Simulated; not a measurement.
# Mg, r2SCAN: a self-consistent calculation at fixed positions

Program: an electronic-structure code (development build), plane waves with its own PAW datasets. The cell is a known structure type with other elements put in, at an estimated volume. It was generated, and needn't be a real material.

## Input

Lengths are in Å, energies in eV and positions fractional. Keys for the starting density, mixing and convergence are left out.

```yaml
crystal:
  lattice:
    - [-1.676946, 1.676946, 1.676946]
    - [1.676946, -1.676946, 1.676946]
    - [1.676946, 1.676946, -1.676946]
  atoms:
    - { symbol: Mg, position: [0.0, 0.0, 0.0] }
kpoints:
  mp_grid: { grid: [7, 7, 7], shift: [0.0, 0.0, 0.0] }
magnetization:
  spin_polarized: false
scf:
  occupations: { method: fermi_dirac }
  lower_state_search: "off"
hamiltonian:
  pseudopotentials: { kind: paw }
  xc: r2scan
basis:
  ecutwfc: 500
```

## Result

- Free energy: -1926.3190 eV per cell, -1926.3190 eV per atom (its zero depends on the PAW datasets)
- Energy extrapolated to zero smearing: -1926.3165 eV per cell
- Valence electrons: 10
- k-points at the start of the run: 20
- Spin: not polarised

Electrons near each atom are the smooth valence density's integral over a sphere (radii in Å: Mg 1.40). The spheres may overlap, only waves up to 11 Å⁻¹ are summed, and the values aren't ionic charges.

| Atom | Electrons |
|---|---|
| Mg 1 | 9.05 |

Long-wave Fourier components of the smooth valence density, as its integral over the cell times exp(-iG·r), in electrons:

| h k l | d, Å | Re | Im |
|---|---|---|---|
| 0 0 1 | 2.372 | 6.30 | 0.00 |
| 0 1 0 | 2.372 | 6.30 | 0.00 |
| 0 1 -1 | 2.372 | 6.30 | 0.00 |
| 1 0 0 | 2.372 | 6.30 | 0.00 |
| 1 0 -1 | 2.372 | 6.30 | 0.00 |
| 1 -1 0 | 2.372 | 6.30 | 0.00 |
| 1 1 -1 | 1.677 | 5.11 | 0.00 |
| 1 -1 1 | 1.677 | 5.11 | 0.00 |
| 1 -1 -1 | 1.677 | 5.11 | 0.00 |
| 0 1 1 | 1.369 | 4.15 | 0.00 |
| 0 1 -2 | 1.369 | 4.15 | 0.00 |
| 0 2 -1 | 1.369 | 4.15 | 0.00 |
| 1 0 1 | 1.369 | 4.15 | 0.00 |
| 1 0 -2 | 1.369 | 4.15 | 0.00 |

This state isn't known to be the ground state.
